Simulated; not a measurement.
# S2Cu2, PBE: a self-consistent calculation at fixed positions

Program: an electronic-structure code (development build), plane waves with its own PAW datasets. The cell is a known structure type with other elements put in, at an estimated volume. It was generated, and needn't be a real material.

## Input

Lengths are in Å, energies in eV and positions fractional. Keys for the starting density, mixing and convergence are left out.

```yaml
crystal:
  lattice:
    - [3.61210946, 3.61210946, 0.0]
    - [-3.61210946, 3.61210946, 0.0]
    - [1.80605523, 1.80605523, -2.90564043]
  atoms:
    - { symbol: S, position: [0.0, 0.5, 0.0] }
    - { symbol: S, position: [0.5, 0.0, 0.0] }
    - { symbol: Cu, position: [0.0, 0.0, 0.0] }
    - { symbol: Cu, position: [0.5, 0.5, 0.0] }
kpoints:
  mp_grid: { grid: [5, 4, 6], shift: [0.5, 0.5, 0.0] }
magnetization:
  spin_polarized: true
  magnetic_field: -43.16
scf:
  occupations: { method: fermi_dirac, width: 0.0709 }
hamiltonian:
  pseudopotentials: { kind: paw }
  xc: pbe
basis:
  ecutwfc: 420
```

## Result

- Free energy: -15053.8567 eV per cell, -3763.4642 eV per atom (its zero depends on the PAW datasets)
- Energy extrapolated to zero smearing: -15053.8332 eV per cell
- Valence electrons: 50
- k-points at the start of the run: 32
- Spin: collinear, with every site's spin moment under 0.01 μB

Electrons near each atom are the smooth valence density's integral over a sphere (radii in Å: S 1.32, Cu 1.40). The spheres may overlap, only waves up to 11 Å⁻¹ are summed, and the values aren't ionic charges.

| Atom | Electrons |
|---|---|
| S 1 | 5.15 |
| S 2 | 5.15 |
| Cu 3 | 18.07 |
| Cu 4 | 18.07 |

Long-wave Fourier components of the smooth valence density, as its integral over the cell times exp(-iG·r), in electrons:

| h k l | d, Å | Re | Im |
|---|---|---|---|
| 1 1 0 | 3.068 | 23.9 | 0.00 |
| 1 1 1 | 3.068 | 23.9 | 0.00 |
| 1 -1 0 | 3.068 | 23.9 | 0.00 |
| 1 -1 1 | 3.068 | 23.9 | 0.00 |
| 0 0 1 | 2.906 | 33.3 | 0.00 |
| 2 0 1 | 2.554 | 30.4 | 0.00 |
| 0 2 0 | 2.554 | 30.4 | 0.00 |
| 2 0 2 | 1.918 | 23.3 | 0.00 |
| 0 2 1 | 1.918 | 23.3 | 0.00 |
| 0 2 -1 | 1.918 | 23.3 | 0.00 |
| 2 0 0 | 1.918 | 23.3 | 0.00 |
| 2 2 1 | 1.806 | 21.8 | 0.00 |
| 2 -2 1 | 1.806 | 21.8 | 0.00 |
| 1 1 2 | 1.707 | 19.4 | 0.00 |

This state isn't known to be the ground state.
